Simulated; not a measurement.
# Cu2K2O4, LDA: a self-consistent calculation at fixed positions

Program: an electronic-structure code (development build), plane waves with its own PAW datasets. The cell matches entry 1530993 of the Crystallography Open Database, at 1.018 times its volume per atom.

## Input

Lengths are in Å, energies in eV and positions fractional. Keys for the starting density, mixing and convergence are left out.

```yaml
crystal:
  lattice:
    - [2.20081442, 5.88510351, 0.0]
    - [2.20081442, -5.88510351, 0.0]
    - [0.0, 0.0, -5.44997106]
  atoms:
    - { symbol: Cu, position: [0.0059, 0.9941, 0.75] }
    - { symbol: Cu, position: [0.9941, 0.0059, 0.25] }
    - { symbol: K, position: [0.3005, 0.6995, 0.75] }
    - { symbol: K, position: [0.6995, 0.3005, 0.25] }
    - { symbol: O, position: [0.1049, 0.8951, 0.0] }
    - { symbol: O, position: [0.8951, 0.1049, 0.5] }
    - { symbol: O, position: [0.8951, 0.1049, 0.0] }
    - { symbol: O, position: [0.1049, 0.8951, 0.5] }
kpoints:
  mp_grid: { grid: [5, 5, 4], shift: [0.0, 0.0, 0.5] }
magnetization:
  spin_polarized: false
scf:
  occupations: { method: fermi_dirac, width: 0.0208 }
  lower_state_search: "off"
hamiltonian:
  pseudopotentials: { kind: paw }
  xc: lda
basis:
  ecutwfc: 420
```

## Result

- Free energy: -18322.8901 eV per cell, -2290.3613 eV per atom (its zero depends on the PAW datasets)
- Energy extrapolated to zero smearing: -18322.8901 eV per cell
- Valence electrons: 80
- k-points at the start of the run: 18
- Spin: not polarised

Electrons near each atom are the smooth valence density's integral over a sphere (radii in Å: Cu 1.40, K 1.40, O 0.95). The spheres may overlap, only waves up to 11 Å⁻¹ are summed, and the values aren't ionic charges.

| Atom | Electrons |
|---|---|
| Cu 1 | 19.83 |
| Cu 2 | 19.83 |
| K 3 | 7.85 |
| K 4 | 7.85 |
| O 5 | 5.59 |
| O 6 | 5.59 |
| O 7 | 5.59 |
| O 8 | 5.59 |

Long-wave Fourier components of the smooth valence density, as its integral over the cell times exp(-iG·r), in electrons:

| h k l | d, Å | Re | Im |
|---|---|---|---|
| 1 -1 0 | 5.885 | 28.4 | 0.00 |
| 0 1 0 | 4.123 | 44.7 | 0.00 |
| 1 0 0 | 4.123 | 44.7 | 0.00 |
| 1 -1 1 | 3.999 | -5.06 | 0.00 |
| 1 -1 -1 | 3.999 | 5.06 | 0.00 |
| 0 1 1 | 3.288 | -11.5 | 0.00 |
| 0 1 -1 | 3.288 | 11.5 | 0.00 |
| 1 0 1 | 3.288 | 11.5 | 0.00 |
| 1 0 -1 | 3.288 | -11.5 | 0.00 |
| 2 -2 0 | 2.943 | 15.5 | 0.00 |
| 1 -2 0 | 2.929 | 29.3 | 0.00 |
| 2 -1 0 | 2.929 | 29.3 | 0.00 |
| 0 0 2 | 2.725 | -19.9 | 0.00 |
| 2 -2 1 | 2.589 | 12.3 | 0.00 |

This state isn't known to be the ground state.
